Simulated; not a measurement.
# Nd2Mg2, PBE: a self-consistent calculation at fixed positions

Program: an electronic-structure code (development build), plane waves with its own PAW datasets. The cell matches entry 1537774 of the Crystallography Open Database, at 0.974 times its volume per atom.

## Input

Lengths are in Å, energies in eV and positions fractional. Keys for the starting density, mixing and convergence are left out.

```yaml
crystal:
  lattice:
    - [3.8351348, 3.8351348, 0.0]
    - [3.8351348, -3.8351348, 0.0]
    - [0.0, 0.0, 3.8351348]
  atoms:
    - { symbol: Nd, position: [0.0, 0.5, 0.5], spin: 3.0 }
    - { symbol: Nd, position: [0.5, 0.0, 0.5], spin: 3.0 }
    - { symbol: Mg, position: [0.0, 0.0, 0.0] }
    - { symbol: Mg, position: [0.5, 0.5, 0.0] }
kpoints:
  mp_grid: { grid: [4, 4, 5], shift: [0.5, 0.5, 0.5] }
magnetization:
  spin_polarized: true
scf:
  occupations: { method: gaussian, width: 0.1002 }
hamiltonian:
  pseudopotentials: { kind: paw }
  xc: pbe
basis:
  ecutwfc: 420
```

## Result

- Free energy: -18509.7485 eV per cell, -4627.4371 eV per atom (its zero depends on the PAW datasets)
- Energy extrapolated to zero smearing: -18509.7380 eV per cell
- Valence electrons: 48
- k-points at the start of the run: 40 (the crystal's symmetry wasn't imposed)
- Spin: collinear
- Total spin moment of the cell: about 7.8 μB

Electrons near each atom are the smooth valence density's integral over a sphere (radii in Å: Nd 1.40, Mg 1.40). The spheres may overlap, only waves up to 11 Å⁻¹ are summed, and the values aren't ionic charges. The spin moments are the program's own, from other spheres that don't overlap.

| Atom | Electrons | Spin moment, μB |
|---|---|---|
| Nd 1 | 11.55 | 3.49 |
| Nd 2 | 11.55 | 3.49 |
| Mg 3 | 8.99 | 0.06 |
| Mg 4 | 8.99 | 0.06 |

Long-wave Fourier components of the smooth valence density, as its integral over the cell times exp(-iG·r), in electrons:

| h k l | d, Å | Re | Im |
|---|---|---|---|
| 1 1 0 | 3.835 | -1.19 | 0.00 |
| 0 0 1 | 3.835 | -1.19 | 0.00 |
| 1 -1 0 | 3.835 | -1.19 | 0.00 |
| 2 0 0 | 2.712 | 25.0 | 0.00 |
| 0 2 0 | 2.712 | 25.0 | 0.00 |
| 1 1 1 | 2.712 | 25.0 | 0.00 |
| 1 1 -1 | 2.712 | 25.0 | 0.00 |
| 1 -1 1 | 2.712 | 25.0 | 0.00 |
| 1 -1 -1 | 2.712 | 25.0 | 0.00 |
| 0 2 1 | 2.214 | 3.83 | 0.00 |
| 0 2 -1 | 2.214 | 3.83 | 0.00 |
| 2 0 1 | 2.214 | 3.83 | 0.00 |
| 2 0 -1 | 2.214 | 3.83 | 0.00 |
| 2 2 0 | 1.918 | 17.0 | 0.00 |

This state isn't known to be the ground state. An open f shell has many self-consistent states, and a run often ends in a higher one.
